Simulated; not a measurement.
# Ti4Ga2, PBE with spin-orbit coupling: a self-consistent calculation at fixed positions

Program: an electronic-structure code (development build), plane waves with its own PAW datasets. The cell is a known structure type with other elements put in, at an estimated volume. It was generated, and needn't be a real material.

## Input

Lengths are in Å, energies in eV and positions fractional. Keys for the starting density, mixing and convergence are left out.

```yaml
crystal:
  lattice:
    - [4.375134, 0.0, 0.0]
    - [-2.187567, 3.788981, 0.0]
    - [0.0, 0.0, 5.35961]
  atoms:
    - { symbol: Ti, position: [0.3333, 0.6667, 0.75] }
    - { symbol: Ti, position: [0.6666, 0.3333, 0.25] }
    - { symbol: Ga, position: [0.3333, 0.6667, 0.25] }
    - { symbol: Ga, position: [0.6666, 0.3333, 0.75] }
    - { symbol: Ti, position: [0.0, 0.0, 0.0] }
    - { symbol: Ti, position: [0.0, 0.0, 0.5] }
kpoints:
  mp_grid: { grid: [5, 5, 4], shift: [0.0, 0.0, 0.5] }
magnetization:
  noncollinear: true
  spin_orbit: true
scf:
  occupations: { method: fermi_dirac }
hamiltonian:
  pseudopotentials: { kind: paw_fr }
  xc: pbe
basis:
  ecutwfc: 420
```

## Result

- Free energy: -17567.3460 eV per cell, -2927.8910 eV per atom (its zero depends on the PAW datasets)
- Energy extrapolated to zero smearing: -17567.2456 eV per cell
- Valence electrons: 74
- k-points at the start of the run: 18
- Spin: spinor wavefunctions, with every site's spin moment under 0.01 μB

Electrons near each atom are the smooth valence density's integral over a sphere (radii in Å: Ti 1.40, Ga 1.40). The spheres may overlap, only waves up to 11 Å⁻¹ are summed, and the values aren't ionic charges.

| Atom | Electrons |
|---|---|
| Ti 1 | 11.14 |
| Ti 2 | 11.14 |
| Ga 3 | 12.62 |
| Ga 4 | 12.62 |
| Ti 5 | 11.10 |
| Ti 6 | 11.10 |

Long-wave Fourier components of the smooth valence density, as its integral over the cell times exp(-iG·r), in electrons:

| h k l | d, Å | Re | Im |
|---|---|---|---|
| 0 1 0 | 3.789 | -1.58 | 0.00 |
| 1 0 0 | 3.789 | -1.59 | -0.01 |
| 1 -1 0 | 3.789 | -1.59 | -0.01 |
| 0 1 1 | 3.094 | 3.10 | 0.00 |
| 0 1 -1 | 3.094 | -3.10 | 0.00 |
| 1 0 1 | 3.094 | -3.10 | 0.00 |
| 1 0 -1 | 3.094 | 3.10 | 0.00 |
| 1 -1 1 | 3.094 | 3.10 | 0.00 |
| 1 -1 -1 | 3.094 | -3.10 | 0.00 |
| 0 0 2 | 2.680 | -17.2 | 0.00 |
| 0 1 2 | 2.188 | 23.4 | 0.00 |
| 0 1 -2 | 2.188 | 23.4 | 0.00 |
| 1 0 2 | 2.188 | 23.5 | 0.00 |
| 1 0 -2 | 2.188 | 23.5 | 0.00 |

This state isn't known to be the ground state.
